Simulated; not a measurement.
# ZnCl2, a composed functional: a self-consistent calculation at fixed positions

Program: an electronic-structure code (development build), plane waves with its own PAW datasets. The cell is a known structure type with other elements put in, at an estimated volume. It was generated, and needn't be a real material.

## Input

Lengths are in Å, energies in eV and positions fractional. Keys for the starting density, mixing and convergence are left out.

```yaml
crystal:
  lattice:
    - [3.741275, 0.0, 0.0]
    - [-1.870638, 3.24004, 0.0]
    - [0.0, -2.160023, 5.958678]
  atoms:
    - { symbol: Zn, position: [0.0, 0.0, 0.0] }
    - { symbol: Cl, position: [0.25, 0.5, 0.75] }
    - { symbol: Cl, position: [0.75, 0.5, 0.25] }
kpoints:
  mp_grid: { grid: [6, 6, 3], shift: [0.0, 0.5, 0.0] }
magnetization:
  spin_polarized: false
scf:
  occupations: { method: fermi_dirac }
  lower_state_search: "off"
hamiltonian:
  pseudopotentials: { kind: paw }
  xc:
    exchange: { pbe: { weight: 1.0, kappa: 1.196, mu: 0.1734 } }
    correlation: pbe
basis:
  ecutwfc: 420
```

## Result

- Free energy: -5445.9657 eV per cell, -1815.3219 eV per atom (its zero depends on the PAW datasets)
- Energy extrapolated to zero smearing: -5445.9657 eV per cell
- Valence electrons: 26
- k-points at the start of the run: 33
- Spin: not polarised

Electrons near each atom are the smooth valence density's integral over a sphere (radii in Å: Zn 1.40, Cl 1.28). The spheres may overlap, only waves up to 11 Å⁻¹ are summed, and the values aren't ionic charges.

| Atom | Electrons |
|---|---|
| Zn 1 | 10.84 |
| Cl 2 | 6.15 |
| Cl 3 | 6.15 |

Long-wave Fourier components of the smooth valence density, as the integral over the cell of the density times exp(-iG·r), in electrons:

| h k l | d, Å | Re | Im |
|---|---|---|---|
| 0 0 1 | 5.959 | 10.6 | 0.00 |
| 1 0 0 | 3.188 | 8.57 | 0.00 |
| 1 -1 0 | 3.188 | 8.57 | 0.00 |
| 0 1 -1 | 3.188 | 8.57 | 0.00 |
| 1 0 -1 | 3.046 | 1.27 | 0.00 |
| 1 -1 1 | 3.046 | 1.27 | 0.00 |
| 0 1 0 | 3.046 | 1.27 | 0.00 |
| 0 0 2 | 2.979 | 1.45 | 0.00 |
| 0 1 -2 | 2.623 | 13.3 | 0.00 |
| 1 0 1 | 2.623 | 13.3 | 0.00 |
| 1 -1 -1 | 2.623 | 13.3 | 0.00 |
| 0 1 1 | 2.401 | 7.25 | 0.00 |
| 1 0 -2 | 2.401 | 7.25 | 0.00 |
| 1 -1 2 | 2.401 | 7.25 | 0.00 |

This state isn't known to be the ground state.
